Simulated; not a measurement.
# Cr2O4, r2SCAN +U: a self-consistent calculation at fixed positions

Program: an electronic-structure code (development build), plane waves with its own PAW datasets. The cell is a known structure type with other elements put in, at an estimated volume. It was generated, and needn't be a real material.

## Input

Lengths are in Å, energies in eV and positions fractional. Keys for the starting density, mixing and convergence are left out.

```yaml
crystal:
  lattice:
    - [4.53111952, 0.0, 0.0]
    - [0.0, 4.53111952, 0.0]
    - [0.0, 0.0, 2.97853901]
  atoms:
    - { symbol: Cr, position: [0.0, 0.0, 0.0], spin: 2.0 }
    - { symbol: Cr, position: [0.5, 0.5, 0.5], spin: 2.0 }
    - { symbol: O, position: [0.304, 0.304, 0.0] }
    - { symbol: O, position: [0.696, 0.696, 0.0] }
    - { symbol: O, position: [0.804, 0.196, 0.5] }
    - { symbol: O, position: [0.196, 0.804, 0.5] }
kpoints:
  mp_grid: { grid: [4, 4, 6], shift: [0.5, 0.5, 0.5] }
magnetization:
  spin_polarized: true
scf:
  occupations: { method: gaussian, width: 0.015 }
hamiltonian:
  pseudopotentials: { kind: paw }
  xc: r2scan
  hubbard:
    projectors: all-electron-ortho-atomic
    sites: [{ species: Cr, l: d, u_eff: 5.15 }]
basis:
  ecutwfc: 500
```

## Result

- Free energy: -9034.9389 eV per cell, -1505.8232 eV per atom (its zero depends on the PAW datasets)
- Energy extrapolated to zero smearing: -9034.9388 eV per cell
- Valence electrons: 52
- k-points at the start of the run: 9
- Spin: collinear
- Total spin moment of the cell: about 4.0 μB

Electrons near each atom are the smooth valence density's integral over a sphere (radii in Å: Cr 1.40, O 0.95). The spheres may overlap, only waves up to 11 Å⁻¹ are summed, and the values aren't ionic charges. The spin moments are the program's own, from other spheres that don't overlap.

| Atom | Electrons | Spin moment, μB |
|---|---|---|
| Cr 1 | 14.22 | 2.35 |
| Cr 2 | 14.22 | 2.35 |
| O 3 | 5.72 | -0.41 |
| O 4 | 5.72 | -0.41 |
| O 5 | 5.72 | -0.41 |
| O 6 | 5.72 | -0.41 |

Long-wave Fourier components of the smooth valence density, as its integral over the cell times exp(-iG·r), in electrons:

| h k l | d, Å | Re | Im |
|---|---|---|---|
| 1 1 0 | 3.204 | 21.1 | 0.00 |
| 1 -1 0 | 3.204 | 21.1 | 0.00 |
| 0 1 1 | 2.489 | 10.9 | 0.00 |
| 0 1 -1 | 2.489 | 10.9 | 0.00 |
| 1 0 1 | 2.489 | 10.9 | 0.00 |
| 1 0 -1 | 2.489 | 10.9 | 0.00 |
| 0 2 0 | 2.266 | 3.92 | 0.00 |
| 2 0 0 | 2.266 | 3.92 | 0.00 |
| 1 1 1 | 2.182 | -12.0 | 0.00 |
| 1 1 -1 | 2.182 | -12.0 | 0.00 |
| 1 -1 1 | 2.182 | 12.0 | 0.00 |
| 1 -1 -1 | 2.182 | 12.0 | 0.00 |
| 1 2 0 | 2.026 | 7.33 | 0.00 |
| 1 -2 0 | 2.026 | -7.33 | 0.00 |

This state isn't known to be the ground state.
